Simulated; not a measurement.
# F4Al2Rb2, a composed functional: a self-consistent calculation at fixed positions

Program: an electronic-structure code (development build), plane waves with its own PAW datasets. The cell is a known structure type with other elements put in, then strained and with its atoms displaced. It was generated, and needn't be a real material.

## Input

Lengths are in Å, energies in eV and positions fractional. Keys for the starting density, mixing and convergence are left out.

```yaml
crystal:
  lattice:
    - [0.075702, 4.023059, 4.113707]
    - [4.143292, 0.037715, 4.151695]
    - [4.07334, 3.991095, 0.107667]
  atoms:
    - { symbol: F, position: [0.136725, 0.120154, 0.128486] }
    - { symbol: F, position: [0.655442, 0.119699, 0.134988] }
    - { symbol: F, position: [0.119881, 0.106611, 0.6393] }
    - { symbol: F, position: [0.13732, 0.620047, 0.111201] }
    - { symbol: Al, position: [0.990967, 0.996883, 0.005477] }
    - { symbol: Al, position: [0.264214, 0.249661, 0.237082] }
    - { symbol: Rb, position: [0.525663, 0.473748, 0.491895] }
    - { symbol: Rb, position: [0.755798, 0.721641, 0.754242] }
kpoints:
  mp_grid: { grid: [2, 2, 3], shift: [0, 0, 0] }
magnetization:
  spin_polarized: false
scf:
  occupations: { method: fermi_dirac }
hamiltonian:
  pseudopotentials: { kind: paw }
  xc: { preset: r2scan0, exx: 0.202 }
basis:
  ecutwfc: 500
```

## Result

The hybrid ran on the mesh above. Its free energy and density were then corrected to a 4×4×4 mesh, by adding the change that an r2SCAN run showed between the two meshes.

- Free energy: -10872.4339 eV per cell, -1359.0542 eV per atom (its zero depends on the PAW datasets)
- Valence electrons: 52
- k-points at the start of the run: 8
- Spin: not polarised

Electrons near each atom are the smooth valence density's integral over a sphere (radii in Å: F 0.96, Al 1.40, Rb 1.40). The spheres may overlap, only waves up to 11 Å⁻¹ are summed, and the values aren't ionic charges.

| Atom | Electrons |
|---|---|
| F 1 | 6.85 |
| F 2 | 6.93 |
| F 3 | 6.87 |
| F 4 | 6.87 |
| Al 5 | 5.16 |
| Al 6 | 3.94 |
| Rb 7 | 7.56 |
| Rb 8 | 7.56 |

Long-wave Fourier components of the smooth valence density, as its integral over the cell times exp(-iG·r), in electrons:

| h k l | d, Å | Re | Im |
|---|---|---|---|
| 1 1 1 | 4.755 | 4.90 | 3.47 |
| 0 1 0 | 4.696 | 3.70 | -4.47 |
| 1 0 0 | 4.640 | 4.58 | -2.80 |
| 0 0 1 | 4.591 | 4.76 | -4.04 |
| 1 1 0 | 4.077 | 1.85 | -0.57 |
| 0 1 1 | 4.069 | -0.94 | 0.18 |
| 1 0 1 | 3.988 | 1.27 | -0.43 |
| 1 2 1 | 2.933 | 8.28 | 1.80 |
| 2 1 1 | 2.876 | 8.90 | 3.02 |
| 1 1 2 | 2.849 | 7.96 | 0.63 |
| 1 -1 0 | 2.846 | 8.15 | -1.30 |
| 1 0 -1 | 2.830 | 8.09 | -1.94 |
| 0 1 -1 | 2.826 | 8.13 | 1.18 |
| 2 2 1 | 2.489 | -8.10 | 11.8 |

This state isn't known to be the ground state.
